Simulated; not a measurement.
# Cr2O8V2, a composed functional: a self-consistent calculation at fixed positions

Program: an electronic-structure code (development build), plane waves with its own PAW datasets. The cell is strained, with displaced atoms. It was generated, and needn't be a real material.

## Input

Lengths are in Å, energies in eV and positions fractional. Keys for the starting density, mixing and convergence are left out.

```yaml
crystal:
  lattice:
    - [2.75987122, 4.06092209, 0.0197955]
    - [2.77088497, -4.06839341, 0.00642943]
    - [-0.02815128, -0.00973307, -5.95343652]
  atoms:
    - { symbol: Cr, position: [0.02172292, 0.99095728, 0.01153054] }
    - { symbol: Cr, position: [0.9814316, 0.01868509, 0.47703219] }
    - { symbol: O, position: [0.25358801, 0.74830341, 0.99377154] }
    - { symbol: O, position: [0.76152114, 0.2334345, 0.47488679] }
    - { symbol: O, position: [0.76633397, 0.2455234, 0.02903883] }
    - { symbol: O, position: [0.2401612, 0.74619884, 0.54911261] }
    - { symbol: O, position: [0.72450572, 0.76875522, 0.73798819] }
    - { symbol: O, position: [0.28690226, 0.23736613, 0.23646279] }
    - { symbol: O, position: [0.76392808, 0.72171685, 0.26757695] }
    - { symbol: O, position: [0.19927336, 0.2481572, 0.74949226] }
    - { symbol: V, position: [0.33419082, 0.64392358, 0.73749955] }
    - { symbol: V, position: [0.62527699, 0.36013171, 0.23674689] }
kpoints:
  mp_grid: { grid: [4, 4, 3], shift: [0.5, 0.5, 0.0] }
magnetization:
  spin_polarized: false
scf:
  occupations: { method: fermi_dirac, width: 0.067 }
  lower_state_search: "off"
hamiltonian:
  pseudopotentials: { kind: paw }
  xc: { exchange: r2scan, correlation: pbesol }
basis:
  ecutwfc: 500
```

## Result

- Free energy: -17174.2863 eV per cell, -1431.1905 eV per atom (its zero depends on the PAW datasets)
- Energy extrapolated to zero smearing: -17174.1883 eV per cell
- Valence electrons: 102
- k-points at the start of the run: 24
- Spin: not polarised

Electrons near each atom are the smooth valence density's integral over a sphere (radii in Å: Cr 1.40, O 0.95, V 1.40). The spheres may overlap, only waves up to 11 Å⁻¹ are summed, and the values aren't ionic charges.

| Atom | Electrons |
|---|---|
| Cr 1 | 13.72 |
| Cr 2 | 14.11 |
| O 3 | 5.77 |
| O 4 | 5.79 |
| O 5 | 5.81 |
| O 6 | 6.32 |
| O 7 | 5.73 |
| O 8 | 6.03 |
| O 9 | 5.88 |
| O 10 | 5.77 |
| V 11 | 15.99 |
| V 12 | 15.86 |

Long-wave Fourier components of the smooth valence density, as its integral over the cell times exp(-iG·r), in electrons:

| h k l | d, Å | Re | Im |
|---|---|---|---|
| 0 0 1 | 5.953 | -0.10 | -2.50 |
| 0 1 0 | 4.579 | 10.4 | -0.64 |
| 1 0 0 | 4.567 | 11.2 | -1.36 |
| 1 -1 0 | 4.065 | 15.7 | 1.47 |
| 1 0 -1 | 3.640 | -18.2 | -4.10 |
| 0 1 -1 | 3.640 | 17.6 | 0.67 |
| 0 1 1 | 3.619 | -17.8 | -1.47 |
| 1 0 1 | 3.607 | 17.2 | -2.12 |
| 1 -1 -1 | 3.362 | 21.3 | -1.12 |
| 1 -1 1 | 3.352 | -22.2 | -9.93 |
| 0 0 2 | 2.977 | 0.52 | -4.27 |
| 1 1 0 | 2.765 | 33.0 | -0.14 |
| 1 1 -1 | 2.517 | -0.51 | 0.29 |
| 1 0 -2 | 2.505 | 28.3 | -1.63 |

This state isn't known to be the ground state.
